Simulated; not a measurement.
# FeO3P, r2SCAN: a self-consistent calculation at fixed positions

Program: an electronic-structure code (development build), plane waves with its own PAW datasets. The cell is a known structure type with other elements put in, at an estimated volume. It was generated, and needn't be a real material.

## Input

Lengths are in Å, energies in eV and positions fractional. Keys for the starting density, mixing and convergence are left out.

```yaml
crystal:
  lattice:
    - [3.612529, 0.0, 0.0]
    - [0.0, 3.612529, 0.0]
    - [0.0, 0.0, 3.612529]
  atoms:
    - { symbol: Fe, position: [0.5, 0.5, 0.5] }
    - { symbol: O, position: [0.5, 0.5, 0.0] }
    - { symbol: O, position: [0.0, 0.5, 0.5] }
    - { symbol: O, position: [0.5, 0.0, 0.5] }
    - { symbol: P, position: [0.0, 0.0, 0.0] }
kpoints:
  mp_grid: { grid: [5, 5, 5], shift: [0.0, 0.0, 0.0] }
magnetization:
  spin_polarized: false
scf:
  occupations: { method: fermi_dirac }
  lower_state_search: "off"
hamiltonian:
  pseudopotentials: { kind: paw }
  xc: r2scan
basis:
  ecutwfc: 500
```

## Result

- Free energy: -6944.0324 eV per cell, -1388.8065 eV per atom (its zero depends on the PAW datasets)
- Energy extrapolated to zero smearing: -6943.9612 eV per cell
- Valence electrons: 39
- k-points at the start of the run: 10
- Spin: not polarised

Electrons near each atom are the smooth valence density's integral over a sphere (radii in Å: Fe 1.40, O 0.95, P 1.39). The spheres may overlap, only waves up to 11 Å⁻¹ are summed, and the values aren't ionic charges.

| Atom | Electrons |
|---|---|
| Fe 1 | 18.18 |
| O 2 | 5.72 |
| O 3 | 5.72 |
| O 4 | 5.72 |
| P 5 | 3.68 |

Long-wave Fourier components of the smooth valence density, as its integral over the cell times exp(-iG·r), in electrons:

| h k l | d, Å | Re | Im |
|---|---|---|---|
| 0 0 1 | 3.612 | -15.1 | 0.00 |
| 0 1 0 | 3.612 | -15.1 | 0.00 |
| 1 0 0 | 3.612 | -15.1 | 0.00 |
| 0 1 1 | 2.554 | 7.24 | 0.00 |
| 0 1 -1 | 2.554 | 7.24 | 0.00 |
| 1 0 1 | 2.554 | 7.24 | 0.00 |
| 1 0 -1 | 2.554 | 7.24 | 0.00 |
| 1 1 0 | 2.554 | 7.24 | 0.00 |
| 1 -1 0 | 2.554 | 7.24 | 0.00 |
| 1 1 1 | 2.086 | 1.21 | 0.00 |
| 1 1 -1 | 2.086 | 1.21 | 0.00 |
| 1 -1 1 | 2.086 | 1.21 | 0.00 |
| 1 -1 -1 | 2.086 | 1.21 | 0.00 |
| 0 0 2 | 1.806 | 15.3 | 0.00 |

This state isn't known to be the ground state.
